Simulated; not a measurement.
# Mg2Co4, r2SCAN: a self-consistent calculation at fixed positions

Program: an electronic-structure code (development build), plane waves with its own PAW datasets. The cell is a known structure type with other elements put in, at an estimated volume. It was generated, and needn't be a real material.

## Input

Lengths are in Å, energies in eV and positions fractional. Keys for the starting density, mixing and convergence are left out.

```yaml
crystal:
  lattice:
    - [-2.780743, 2.780743, 2.312659]
    - [2.780743, -2.780743, 2.312659]
    - [2.780743, 2.780743, -2.312659]
  atoms:
    - { symbol: Mg, position: [0.25, 0.25, 0.0] }
    - { symbol: Mg, position: [0.75, 0.75, 0.0] }
    - { symbol: Co, position: [0.6661, 0.1661, 0.8322] }
    - { symbol: Co, position: [0.1661, 0.3339, 0.5] }
    - { symbol: Co, position: [0.3339, 0.8339, 0.1678] }
    - { symbol: Co, position: [0.8339, 0.6661, 0.5] }
kpoints:
  mp_grid: { grid: [5, 5, 5], shift: [0.5, 0.5, 0.5] }
magnetization:
  spin_polarized: false
scf:
  occupations: { method: fermi_dirac, width: 0.0352 }
  lower_state_search: "off"
hamiltonian:
  pseudopotentials: { kind: paw }
  xc: r2scan
basis:
  ecutwfc: 500
```

## Result

- Free energy: -24371.4050 eV per cell, -4061.9008 eV per atom (its zero depends on the PAW datasets)
- Energy extrapolated to zero smearing: -24371.3658 eV per cell
- Valence electrons: 88
- k-points at the start of the run: 18
- Spin: not polarised

Electrons near each atom are the smooth valence density's integral over a sphere (radii in Å: Mg 1.40, Co 1.39). The spheres may overlap, only waves up to 11 Å⁻¹ are summed, and the values aren't ionic charges.

| Atom | Electrons |
|---|---|
| Mg 1 | 10.04 |
| Mg 2 | 10.04 |
| Co 3 | 16.63 |
| Co 4 | 16.63 |
| Co 5 | 16.63 |
| Co 6 | 16.63 |

Long-wave Fourier components of the smooth valence density, as its integral over the cell times exp(-iG·r), in electrons:

| h k l | d, Å | Re | Im |
|---|---|---|---|
| 0 0 1 | 3.933 | 1.71 | 0.00 |
| 1 -1 0 | 3.933 | 1.71 | 0.00 |
| 1 -1 1 | 2.781 | -10.2 | 0.00 |
| 1 -1 -1 | 2.781 | -10.2 | 0.00 |
| 1 1 -1 | 2.313 | 30.5 | 0.00 |
| 0 1 1 | 2.191 | 30.9 | 0.00 |
| 0 1 -2 | 2.191 | -30.9 | 0.00 |
| 1 0 1 | 2.191 | -30.9 | 0.00 |
| 1 0 -2 | 2.191 | 30.9 | 0.00 |
| 1 -2 0 | 2.191 | -30.9 | 0.00 |
| 1 -2 1 | 2.191 | 30.9 | 0.00 |
| 2 -1 0 | 2.191 | 30.9 | 0.00 |
| 2 -1 -1 | 2.191 | -30.9 | 0.00 |
| 0 2 -1 | 1.994 | -21.0 | 0.00 |

This state isn't known to be the ground state.
